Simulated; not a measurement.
# SmP, r2SCAN: a self-consistent calculation at fixed positions

Program: an electronic-structure code (development build), plane waves with its own PAW datasets. The cell is a known structure type with other elements put in, then strained and with its atoms displaced. It was generated, and needn't be a real material.

## Input

Lengths are in Å, energies in eV and positions fractional. Keys for the starting density, mixing and convergence are left out.

```yaml
crystal:
  lattice:
    - [-0.096286, 2.894378, 2.843292]
    - [2.903817, -0.067805, 2.814811]
    - [2.879853, 2.841932, -0.043841]
  atoms:
    - { symbol: Sm, position: [0.012595, 0.01859, 0.977936] }
    - { symbol: P, position: [0.509715, 0.49871, 0.466707] }
kpoints:
  mp_grid: { grid: [5, 5, 5], shift: [0.5, 0.5, 0.0] }
magnetization:
  spin_polarized: false
scf:
  occupations: { method: fermi_dirac }
hamiltonian:
  pseudopotentials: { kind: paw }
  xc: r2scan
basis:
  ecutwfc: 500
```

## Result

- Free energy: -9015.5023 eV per cell, -4507.7512 eV per atom (its zero depends on the PAW datasets)
- Energy extrapolated to zero smearing: -9015.4125 eV per cell
- Valence electrons: 21
- k-points at the start of the run: 63
- Spin: not polarised

Electrons near each atom are the smooth valence density's integral over a sphere (radii in Å: Sm 1.40, P 1.39). The spheres may overlap, only waves up to 11 Å⁻¹ are summed, and the values aren't ionic charges.

| Atom | Electrons |
|---|---|
| Sm 1 | 13.65 |
| P 2 | 4.60 |

Long-wave Fourier components of the smooth valence density, as the integral over the cell of the density times exp(-iG·r), in electrons:

| h k l | d, Å | Re | Im |
|---|---|---|---|
| 1 0 0 | 3.412 | 7.27 | -0.62 |
| 0 1 0 | 3.368 | 7.16 | -1.14 |
| 0 0 1 | 3.333 | 7.16 | 0.83 |
| 1 1 1 | 3.266 | 7.13 | -0.89 |
| 0 1 1 | 2.937 | 10.2 | 0.58 |
| 1 0 1 | 2.900 | 10.0 | 0.75 |
| 1 1 0 | 2.850 | 9.66 | -1.66 |
| 1 -1 0 | 2.108 | 5.96 | 0.18 |
| 1 0 -1 | 2.072 | 5.61 | -1.26 |
| 0 1 -1 | 2.039 | 5.40 | -1.39 |
| 2 1 1 | 2.027 | 5.44 | -0.68 |
| 1 1 2 | 2.022 | 5.45 | 0.54 |
| 1 2 1 | 2.020 | 5.40 | -0.84 |
| 1 -1 -1 | 1.796 | 4.13 | -0.42 |

This state isn't known to be the ground state. Spin polarisation was switched off, and a magnetic state may lie much lower.
